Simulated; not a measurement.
# Tl3Se3As, HSE06: a self-consistent calculation at fixed positions

Program: an electronic-structure code (development build), plane waves with its own PAW datasets. The cell is strained, with displaced atoms. It was generated, and needn't be a real material.

## Input

Lengths are in Å, energies in eV and positions fractional. Keys for the starting density, mixing and convergence are left out.

```yaml
crystal:
  lattice:
    - [4.901981, 2.894607, 2.360909]
    - [-4.811417, 2.738783, 2.359658]
    - [-0.089666, -5.697195, 2.437152]
  atoms:
    - { symbol: Tl, position: [0.227822, 0.241716, 0.568923] }
    - { symbol: Tl, position: [0.602569, 0.189369, 0.152462] }
    - { symbol: Tl, position: [0.184642, 0.603345, 0.21789] }
    - { symbol: Se, position: [0.710682, 0.661904, 0.019729] }
    - { symbol: Se, position: [0.994146, 0.597565, 0.628125] }
    - { symbol: Se, position: [0.629759, 0.030225, 0.633941] }
    - { symbol: As, position: [0.746365, 0.719378, 0.708611] }
kpoints:
  mp_grid: { grid: [2, 2, 2], shift: [0, 0, 0] }
magnetization:
  spin_polarized: false
scf:
  occupations: { method: fermi_dirac }
hamiltonian:
  pseudopotentials: { kind: paw }
  xc: hse06
basis:
  ecutwfc: 420
```

## Result

The hybrid ran on the mesh above. Its free energy and density were then corrected to a 4×4×3 mesh, by adding the change that a PBE run showed between the two meshes.

- Free energy: -55610.4766 eV per cell, -7944.3538 eV per atom (its zero depends on the PAW datasets)
- Valence electrons: 102
- k-points at the start of the run: 8
- Spin: not polarised

Electrons near each atom are the smooth valence density's integral over a sphere (radii in Å: Tl 1.40, Se 1.40, As 1.40). The spheres may overlap, only waves up to 11 Å⁻¹ are summed, and the values aren't ionic charges.

| Atom | Electrons |
|---|---|
| Tl 1 | 11.18 |
| Tl 2 | 11.18 |
| Tl 3 | 11.21 |
| Se 4 | 15.27 |
| Se 5 | 15.47 |
| Se 6 | 15.06 |
| As 7 | 14.97 |

Long-wave Fourier components of the smooth valence density, as the integral over the cell of the density times exp(-iG·r), in electrons:

| h k l | d, Å | Re | Im |
|---|---|---|---|
| 0 0 1 | 5.526 | -9.91 | 17.1 |
| 1 0 0 | 5.466 | -2.11 | 23.7 |
| 0 1 0 | 5.401 | -11.4 | 16.3 |
| 1 0 -1 | 4.968 | 6.74 | 7.32 |
| 1 -1 0 | 4.855 | -3.83 | -5.86 |
| 0 1 -1 | 4.832 | 4.05 | 4.02 |
| 1 -1 -1 | 3.684 | 7.39 | -16.3 |
| 1 1 -1 | 3.629 | 10.7 | 16.8 |
| 1 -1 1 | 3.611 | 10.5 | 5.88 |
| 0 1 1 | 3.311 | -16.6 | 11.9 |
| 1 0 1 | 3.299 | -24.6 | 15.5 |
| 1 1 0 | 3.278 | -37.6 | 18.6 |
| 1 0 -2 | 2.974 | -14.0 | 0.12 |
| 2 0 -1 | 2.946 | -5.67 | -0.57 |

This state isn't known to be the ground state.
